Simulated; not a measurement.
# Au5K, PBE: a self-consistent calculation at fixed positions

Program: an electronic-structure code (development build), plane waves with its own PAW datasets. The cell is strained, with displaced atoms. It was generated, and needn't be a real material.

## Input

Lengths are in Å, energies in eV and positions fractional. Keys for the starting density, mixing and convergence are left out.

```yaml
crystal:
  lattice:
    - [2.767296, 4.804193, 0.011277]
    - [-2.803004, 4.824809, -0.071045]
    - [0.065169, -0.027317, 4.420127]
  atoms:
    - { symbol: Au, position: [0.479903, 0.518465, 0.471793] }
    - { symbol: Au, position: [0.505235, 0.009659, 0.470655] }
    - { symbol: Au, position: [0.98859, 0.518294, 0.506362] }
    - { symbol: Au, position: [0.340515, 0.318979, 0.980146] }
    - { symbol: Au, position: [0.661801, 0.680241, 0.954069] }
    - { symbol: K, position: [0.993881, 0.008335, 0.993422] }
kpoints:
  mp_grid: { grid: [4, 4, 4], shift: [0.5, 0.5, 0.5] }
magnetization:
  spin_polarized: false
scf:
  occupations: { method: gaussian, width: 0.0402 }
  lower_state_search: "off"
hamiltonian:
  pseudopotentials: { kind: paw }
  xc: pbe
basis:
  ecutwfc: 420
```

## Result

- Free energy: -67284.9558 eV per cell, -11214.1593 eV per atom (its zero depends on the PAW datasets)
- Energy extrapolated to zero smearing: -67284.9544 eV per cell
- Valence electrons: 104
- k-points at the start of the run: 32
- Spin: not polarised

Electrons near each atom are the smooth valence density's integral over a sphere (radii in Å: Au 1.40, K 1.40). The spheres may overlap, only waves up to 11 Å⁻¹ are summed, and the values aren't ionic charges.

| Atom | Electrons |
|---|---|
| Au 1 | 17.97 |
| Au 2 | 18.01 |
| Au 3 | 18.02 |
| Au 4 | 17.98 |
| Au 5 | 18.01 |
| K 6 | 7.92 |

Long-wave Fourier components of the smooth valence density, as its integral over the cell times exp(-iG·r), in electrons:

| h k l | d, Å | Re | Im |
|---|---|---|---|
| 0 1 0 | 4.835 | -21.7 | 2.26 |
| 1 1 0 | 4.814 | -25.5 | 2.28 |
| 1 0 0 | 4.806 | -25.2 | 0.05 |
| 0 0 1 | 4.418 | -8.59 | 1.62 |
| 0 1 -1 | 3.314 | 9.35 | -0.27 |
| 1 0 1 | 3.284 | 2.48 | 2.71 |
| 1 1 -1 | 3.275 | 2.68 | 1.53 |
| 1 1 1 | 3.236 | 6.42 | -4.45 |
| 1 0 -1 | 3.222 | 6.34 | -2.29 |
| 0 1 1 | 3.211 | 5.67 | -5.31 |
| 1 2 0 | 2.789 | 15.4 | 0.75 |
| 1 -1 0 | 2.784 | 15.2 | 0.48 |
| 2 1 0 | 2.772 | 15.5 | -3.31 |
| 0 2 0 | 2.418 | 19.3 | -5.87 |

This state isn't known to be the ground state.
